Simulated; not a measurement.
# Tl2F6KMo, PBE +U: a self-consistent calculation at fixed positions

Program: an electronic-structure code (development build), plane waves with its own PAW datasets. The cell is a known structure type with other elements put in, at an estimated volume. It was generated, and needn't be a real material.

## Input

Lengths are in Å, energies in eV and positions fractional. Keys for the starting density, mixing and convergence are left out.

```yaml
crystal:
  lattice:
    - [0.0, 4.404875, 4.404875]
    - [4.404875, 0.0, 4.404875]
    - [4.404875, 4.404875, 0.0]
  atoms:
    - { symbol: Tl, position: [0.25, 0.25, 0.25] }
    - { symbol: Tl, position: [0.75, 0.75, 0.75] }
    - { symbol: F, position: [0.765, 0.235, 0.235] }
    - { symbol: F, position: [0.235, 0.765, 0.235] }
    - { symbol: F, position: [0.235, 0.765, 0.765] }
    - { symbol: F, position: [0.765, 0.235, 0.765] }
    - { symbol: F, position: [0.235, 0.235, 0.765] }
    - { symbol: F, position: [0.765, 0.765, 0.235] }
    - { symbol: K, position: [0.5, 0.5, 0.5] }
    - { symbol: Mo, position: [0.0, 0.0, 0.0], spin: 2.0 }
kpoints:
  mp_grid: { grid: [4, 4, 4], shift: [0.0, 0.0, 0.0] }
magnetization:
  spin_polarized: true
scf:
  occupations: { method: fermi_dirac }
hamiltonian:
  pseudopotentials: { kind: paw }
  xc: pbe
  hubbard:
    sites: [{ species: Mo, l: d, u_eff: 0.94 }]
    projectors: all-electron-ortho-atomic
basis:
  ecutwfc: 420
```

## Result

- Free energy: -34236.5370 eV per cell, -3423.6537 eV per atom (its zero depends on the PAW datasets)
- Energy extrapolated to zero smearing: -34236.5367 eV per cell
- Valence electrons: 91
- k-points at the start of the run: 8
- Spin: collinear
- Total spin moment of the cell: about 3.0 μB

Electrons near each atom are the smooth valence density's integral over a sphere (radii in Å: Tl 1.40, F 0.96, K 1.40, Mo 1.40). The spheres may overlap, only waves up to 11 Å⁻¹ are summed, and the values aren't ionic charges. The spin moments are the program's own, from other spheres that don't overlap.

| Atom | Electrons | Spin moment, μB |
|---|---|---|
| Tl 1 | 11.08 | 0.00 |
| Tl 2 | 11.08 | 0.00 |
| F 3 | 6.71 | 0.04 |
| F 4 | 6.71 | 0.04 |
| F 5 | 6.71 | 0.04 |
| F 6 | 6.71 | 0.04 |
| F 7 | 6.71 | 0.04 |
| F 8 | 6.71 | 0.04 |
| K 9 | 8.10 | 0.00 |
| Mo 10 | 12.71 | 1.70 |

Eigenvalues of the Hubbard occupation matrices (spin up; spin down):

- Mo 10 4d: 0.26 0.26 0.99 0.99 0.99; 0.11 0.11 0.11 0.22 0.22

Long-wave Fourier components of the smooth valence density, as its integral over the cell times exp(-iG·r), in electrons:

| h k l | d, Å | Re | Im |
|---|---|---|---|
| 0 0 1 | 5.086 | 7.45 | 0.00 |
| 0 1 0 | 5.086 | 7.45 | 0.00 |
| 1 0 0 | 5.086 | 7.45 | 0.00 |
| 1 1 1 | 5.086 | 7.45 | 0.00 |
| 0 1 1 | 4.405 | 11.1 | 0.00 |
| 1 0 1 | 4.405 | 11.1 | 0.00 |
| 1 1 0 | 4.405 | 11.1 | 0.00 |
| 0 1 -1 | 3.115 | 16.7 | 0.00 |
| 1 0 -1 | 3.115 | 16.7 | 0.00 |
| 1 1 2 | 3.115 | 16.7 | 0.00 |
| 1 2 1 | 3.115 | 16.7 | 0.00 |
| 1 -1 0 | 3.115 | 16.7 | 0.00 |
| 2 1 1 | 3.115 | 16.7 | 0.00 |
| 0 1 2 | 2.656 | 1.28 | 0.00 |

This state isn't known to be the ground state.
